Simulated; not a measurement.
# S4Rb4Mn2, LDA: a self-consistent calculation at fixed positions

Program: an electronic-structure code (development build), plane waves with its own PAW datasets. The cell is a slab in vacuum. It was generated, and needn't be a real material.

## Input

Lengths are in Å, energies in eV and positions fractional. Keys for the starting density, mixing and convergence are left out.

```yaml
crystal:
  lattice:
    - [5.837376, 0.0, 0.0]
    - [-2.960269, -12.263258, 0.0]
    - [0.0, 0.0, 12.464824]
  atoms:
    - { symbol: S, position: [0.085834, 0.198416, 0.265161] }
    - { symbol: S, position: [0.287625, 0.620652, 0.245551] }
    - { symbol: S, position: [0.677167, 0.309952, 0.053947] }
    - { symbol: S, position: [0.520645, 0.010595, 0.136164] }
    - { symbol: Rb, position: [0.20015, 0.424177, 0.064752] }
    - { symbol: Rb, position: [0.949591, 0.918479, 0.119447] }
    - { symbol: Rb, position: [0.387592, 0.764109, 0.06584] }
    - { symbol: Rb, position: [0.780947, 0.570741, 0.169722] }
    - { symbol: Mn, position: [0.314196, 0.164207, 0.100278], spin: 4.5 }
    - { symbol: Mn, position: [0.803282, 0.171803, 0.092594], spin: -4.5 }
kpoints:
  mp_grid: { grid: [3, 2, 1], shift: [0.5, 0.5, 0.0] }
magnetization:
  spin_polarized: true
scf:
  occupations: { method: fermi_dirac }
hamiltonian:
  pseudopotentials: { kind: paw }
  xc: lda
basis:
  ecutwfc: 420
```

## Result

- Free energy: -23844.9161 eV per cell, -2384.4916 eV per atom (its zero depends on the PAW datasets)
- Energy extrapolated to zero smearing: -23844.8846 eV per cell
- Valence electrons: 90
- k-points at the start of the run: 3
- Spin: collinear
- Total spin moment of the cell: about 0.0 μB

Electrons near each atom are the smooth valence density's integral over a sphere (radii in Å: S 1.32, Rb 1.40, Mn 1.40). The spheres may overlap, only waves up to 11 Å⁻¹ are summed, and the values aren't ionic charges. The spin moments are the program's own, from other spheres that don't overlap.

| Atom | Electrons | Spin moment, μB |
|---|---|---|
| S 1 | 5.03 | 0.00 |
| S 2 | 5.16 | 0.00 |
| S 3 | 5.41 | -0.03 |
| S 4 | 5.28 | -0.02 |
| Rb 5 | 7.47 | 0.00 |
| Rb 6 | 7.47 | 0.00 |
| Rb 7 | 7.50 | 0.00 |
| Rb 8 | 7.47 | 0.00 |
| Mn 9 | 13.96 | 3.83 |
| Mn 10 | 14.37 | -3.35 |

Long-wave Fourier components of the smooth valence density, as its integral over the cell times exp(-iG·r), in electrons:

| h k l | d, Å | Re | Im |
|---|---|---|---|
| 0 0 1 | 12.465 | 58.1 | -54.8 |
| 0 1 0 | 12.263 | 8.60 | -20.6 |
| 0 1 1 | 8.742 | -1.22 | -21.6 |
| 0 1 -1 | 8.742 | 18.6 | -11.6 |
| 0 0 2 | 6.232 | 8.81 | -56.7 |
| 0 2 0 | 6.132 | -10.9 | -20.9 |
| 1 -1 0 | 5.683 | -3.89 | 7.10 |
| 1 0 0 | 5.674 | -0.39 | -4.36 |
| 0 1 2 | 5.556 | -10.3 | -21.4 |
| 0 1 -2 | 5.556 | 19.4 | 2.56 |
| 0 2 1 | 5.502 | -26.9 | -3.95 |
| 0 2 -1 | 5.502 | 9.54 | -11.4 |
| 1 -1 1 | 5.171 | -2.09 | 2.00 |
| 1 -1 -1 | 5.171 | -9.15 | 2.94 |

This state isn't known to be the ground state.
